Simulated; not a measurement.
# La2O12Ba4Ru2, PBE: a self-consistent calculation at fixed positions

Program: an electronic-structure code (development build), plane waves with its own PAW datasets. The cell is a slab in vacuum. It was generated, and needn't be a real material.

## Input

Lengths are in Å, energies in eV and positions fractional. Keys for the starting density, mixing and convergence are left out.

```yaml
crystal:
  lattice:
    - [5.791224, 0.0, 0.0]
    - [2.994408, 5.24256, 0.0]
    - [0.0, 0.0, 25.63377642]
  atoms:
    - { symbol: La, position: [0.530349, 0.038697, 0.33159375] }
    - { symbol: La, position: [0.845578, 0.391254, 0.52425037] }
    - { symbol: O, position: [0.001886, 0.596406, 0.46242617] }
    - { symbol: O, position: [0.313031, 0.939782, 0.65797417] }
    - { symbol: O, position: [0.379627, 0.848149, 0.38454574] }
    - { symbol: O, position: [0.693016, 0.206247, 0.58338407] }
    - { symbol: O, position: [0.377331, 0.382229, 0.39166563] }
    - { symbol: O, position: [0.66797, 0.74196, 0.58015647] }
    - { symbol: O, position: [0.000706, 0.049912, 0.46328682] }
    - { symbol: O, position: [0.30558, 0.406809, 0.65585885] }
    - { symbol: Ba, position: [0.859073, 0.388889, 0.37676749] }
    - { symbol: Ba, position: [0.156603, 0.753318, 0.57172057] }
    - { symbol: Ba, position: [0.528018, 0.04702, 0.47352929] }
    - { symbol: Ba, position: [0.826772, 0.405065, 0.66840625] }
    - { symbol: Ru, position: [0.188063, 0.726942, 0.4261916] }
    - { symbol: Ru, position: [0.486829, 0.075654, 0.61848591] }
    - { symbol: O, position: [0.462631, 0.582593, 0.47626349] }
    - { symbol: O, position: [0.764495, 0.941998, 0.66778244] }
    - { symbol: O, position: [0.925975, 0.849745, 0.37611548] }
    - { symbol: O, position: [0.212366, 0.2038, 0.56796925] }
kpoints:
  mp_grid: { grid: [4, 4, 1], shift: [0.5, 0.0, 0.0] }
magnetization:
  spin_polarized: false
scf:
  occupations: { method: cold, width: 0.1734 }
  lower_state_search: "off"
hamiltonian:
  pseudopotentials: { kind: paw }
  xc: pbe
efield:
  axis: 3
  dipole_correction: true
basis:
  ecutwfc: 420
```

## Result

- Free energy: -54875.1202 eV per cell, -2743.7560 eV per atom (its zero depends on the PAW datasets)
- Energy extrapolated to zero smearing: -54875.0935 eV per cell
- Valence electrons: 166
- k-points at the start of the run: 8
- Spin: not polarised

Electrons near each atom are the smooth valence density's integral over a sphere (radii in Å: La 1.40, O 0.95, Ba 1.40, Ru 1.40). The spheres may overlap, only waves up to 11 Å⁻¹ are summed, and the values aren't ionic charges.

| Atom | Electrons |
|---|---|
| La 1 | 8.38 |
| La 2 | 8.57 |
| O 3 | 5.70 |
| O 4 | 5.58 |
| O 5 | 5.71 |
| O 6 | 5.70 |
| O 7 | 5.64 |
| O 8 | 5.66 |
| O 9 | 5.68 |
| O 10 | 5.54 |
| Ba 11 | 7.36 |
| Ba 12 | 7.37 |
| Ba 13 | 7.39 |
| Ba 14 | 7.31 |
| Ru 15 | 16.39 |
| Ru 16 | 16.10 |
| O 17 | 5.71 |
| O 18 | 5.55 |
| O 19 | 5.71 |
| O 20 | 5.76 |

Long-wave Fourier components of the smooth valence density, as the integral over the cell of the density times exp(-iG·r), in electrons:

| h k l | d, Å | Re | Im |
|---|---|---|---|
| 0 0 1 | 25.634 | -129 | 8.23 |
| 0 0 2 | 12.817 | 45.8 | -6.28 |
| 0 0 3 | 8.545 | 23.5 | -5.84 |
| 0 0 4 | 6.408 | -43.4 | 17.1 |
| 0 1 0 | 5.243 | 13.9 | 2.68 |
| 0 1 1 | 5.136 | 4.46 | 0.00 |
| 0 1 -1 | 5.136 | -19.3 | -8.92 |
| 0 0 5 | 5.127 | 24.2 | -17.1 |
| 1 1 0 | 5.110 | -6.00 | 9.05 |
| 1 0 0 | 5.029 | -10.8 | -5.99 |
| 1 1 1 | 5.011 | 3.97 | -16.4 |
| 1 1 -1 | 5.011 | -3.21 | 3.73 |
| 1 0 1 | 4.935 | -0.43 | 0.27 |
| 1 0 -1 | 4.935 | 10.6 | 13.2 |

This state isn't known to be the ground state.
